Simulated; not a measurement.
# YbNi2Si2, PBE: a self-consistent calculation at fixed positions

Program: an electronic-structure code (development build), plane waves with its own PAW datasets. The cell is a known structure type with other elements put in, at an estimated volume. It was generated, and needn't be a real material.

## Input

Lengths are in Å, energies in eV and positions fractional. Keys for the starting density, mixing and convergence are left out.

```yaml
crystal:
  lattice:
    - [0.0, 4.030423, 0.0]
    - [4.030423, 0.0, 0.0]
    - [2.015212, 2.015212, -4.858047]
  atoms:
    - { symbol: Yb, position: [0.0, 0.0, 0.0] }
    - { symbol: Ni, position: [0.75, 0.25, 0.5] }
    - { symbol: Ni, position: [0.25, 0.75, 0.5] }
    - { symbol: Si, position: [0.375, 0.375, 0.25] }
    - { symbol: Si, position: [0.625, 0.625, 0.75] }
kpoints:
  mp_grid: { grid: [5, 5, 4], shift: [0.5, 0.5, 0.0] }
magnetization:
  spin_polarized: false
scf:
  occupations: { method: fermi_dirac }
  lower_state_search: "off"
hamiltonian:
  pseudopotentials: { kind: paw }
  xc: pbe
basis:
  ecutwfc: 420
```

## Result

- Free energy: -26749.7618 eV per cell, -5349.9524 eV per atom (its zero depends on the PAW datasets)
- Energy extrapolated to zero smearing: -26749.6490 eV per cell
- Valence electrons: 68
- k-points at the start of the run: 33
- Spin: not polarised

Electrons near each atom are the smooth valence density's integral over a sphere (radii in Å: Yb 1.40, Ni 1.38, Si 1.40). The spheres may overlap, only waves up to 11 Å⁻¹ are summed, and the values aren't ionic charges.

| Atom | Electrons |
|---|---|
| Yb 1 | 22.02 |
| Ni 2 | 17.80 |
| Ni 3 | 17.80 |
| Si 4 | 3.61 |
| Si 5 | 3.61 |

Long-wave Fourier components of the smooth valence density, as its integral over the cell times exp(-iG·r), in electrons:

| h k l | d, Å | Re | Im |
|---|---|---|---|
| 0 0 1 | 4.858 | -11.8 | 0.00 |
| 0 1 0 | 3.723 | 15.9 | 0.00 |
| 0 1 1 | 3.723 | 15.9 | 0.00 |
| 1 0 0 | 3.723 | 15.9 | 0.00 |
| 1 0 1 | 3.723 | 15.9 | 0.00 |
| 1 -1 0 | 2.850 | -8.85 | 0.00 |
| 1 1 1 | 2.850 | -8.85 | 0.00 |
| 0 1 2 | 2.525 | 15.4 | 0.00 |
| 0 1 -1 | 2.525 | 15.4 | 0.00 |
| 1 0 2 | 2.525 | 15.4 | 0.00 |
| 1 0 -1 | 2.525 | 15.4 | 0.00 |
| 1 1 2 | 2.458 | 38.6 | 0.00 |
| 1 -1 1 | 2.458 | 38.6 | 0.00 |
| 1 -1 -1 | 2.458 | 38.6 | 0.00 |

This state isn't known to be the ground state.
